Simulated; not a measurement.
# Na2Mn2Cl6, a composed functional: a self-consistent calculation at fixed positions

Program: an electronic-structure code (development build), plane waves with its own PAW datasets. The cell is strained, with displaced atoms. It was generated, and needn't be a real material.

## Input

Lengths are in Å, energies in eV and positions fractional. Keys for the starting density, mixing and convergence are left out.

```yaml
crystal:
  lattice:
    - [6.544036, -0.045451, 0.013709]
    - [-3.31138, 5.578026, -0.279316]
    - [-3.272224, 1.578116, 6.253217]
  atoms:
    - { symbol: Na, position: [0.144614, 0.859138, 0.439741] }
    - { symbol: Na, position: [0.862435, 0.158845, 0.55116] }
    - { symbol: Mn, position: [0.339026, 0.665918, 0.011727] }
    - { symbol: Mn, position: [0.654558, 0.341493, 0.981056] }
    - { symbol: Cl, position: [0.45672, 0.939511, 0.236369] }
    - { symbol: Cl, position: [0.077632, 0.284072, 0.243525] }
    - { symbol: Cl, position: [0.714616, 0.548557, 0.231602] }
    - { symbol: Cl, position: [0.542277, 0.070594, 0.769904] }
    - { symbol: Cl, position: [0.947699, 0.715462, 0.765133] }
    - { symbol: Cl, position: [0.273184, 0.454071, 0.769035] }
kpoints:
  mp_grid: { grid: [2, 2, 2], shift: [0, 0, 0] }
magnetization:
  spin_polarized: false
scf:
  occupations: { method: gaussian, width: 0.0324 }
hamiltonian:
  pseudopotentials: { kind: paw }
  xc:
    exchange: hjs_pbesol
    correlation: pbesol
    exx: { coeff: 0.285, omega: 0.265 }
basis:
  ecutwfc: 420
```

## Result

The hybrid ran on the mesh above. Its free energy and density were then corrected to a 4×4×3 mesh, by adding the change that a PBEsol run showed between the two meshes.

- Free energy: -17128.5482 eV per cell, -1712.8548 eV per atom (its zero depends on the PAW datasets)
- Valence electrons: 90
- k-points at the start of the run: 8
- Spin: not polarised

Electrons near each atom are the smooth valence density's integral over a sphere (radii in Å: Na 1.40, Mn 1.40, Cl 1.28). The spheres may overlap, only waves up to 11 Å⁻¹ are summed, and the values aren't ionic charges.

| Atom | Electrons |
|---|---|
| Na 1 | 8.28 |
| Na 2 | 8.27 |
| Mn 3 | 14.03 |
| Mn 4 | 13.99 |
| Cl 5 | 6.24 |
| Cl 6 | 6.21 |
| Cl 7 | 6.25 |
| Cl 8 | 6.25 |
| Cl 9 | 6.22 |
| Cl 10 | 6.26 |

Long-wave Fourier components of the smooth valence density, as its integral over the cell times exp(-iG·r), in electrons:

| h k l | d, Å | Re | Im |
|---|---|---|---|
| 0 0 1 | 6.329 | 15.1 | 0.09 |
| 0 1 0 | 5.457 | -7.32 | -0.48 |
| 1 -1 -1 | 5.356 | -7.46 | 0.73 |
| 1 0 0 | 5.306 | -6.86 | -1.46 |
| 1 -1 0 | 4.981 | -18.4 | -0.93 |
| 1 0 -1 | 4.922 | -20.9 | -0.35 |
| 0 1 1 | 4.595 | -18.4 | 0.09 |
| 0 1 -1 | 3.787 | -23.4 | 1.97 |
| 1 -1 -2 | 3.550 | -21.5 | 0.85 |
| 1 0 1 | 3.542 | -23.9 | -0.02 |
| 2 -1 -1 | 3.272 | 24.9 | 1.15 |
| 1 -2 -1 | 3.234 | 23.9 | 1.05 |
| 1 -1 1 | 3.233 | -6.92 | -1.70 |
| 1 0 -2 | 3.212 | -7.62 | 0.72 |

This state isn't known to be the ground state.
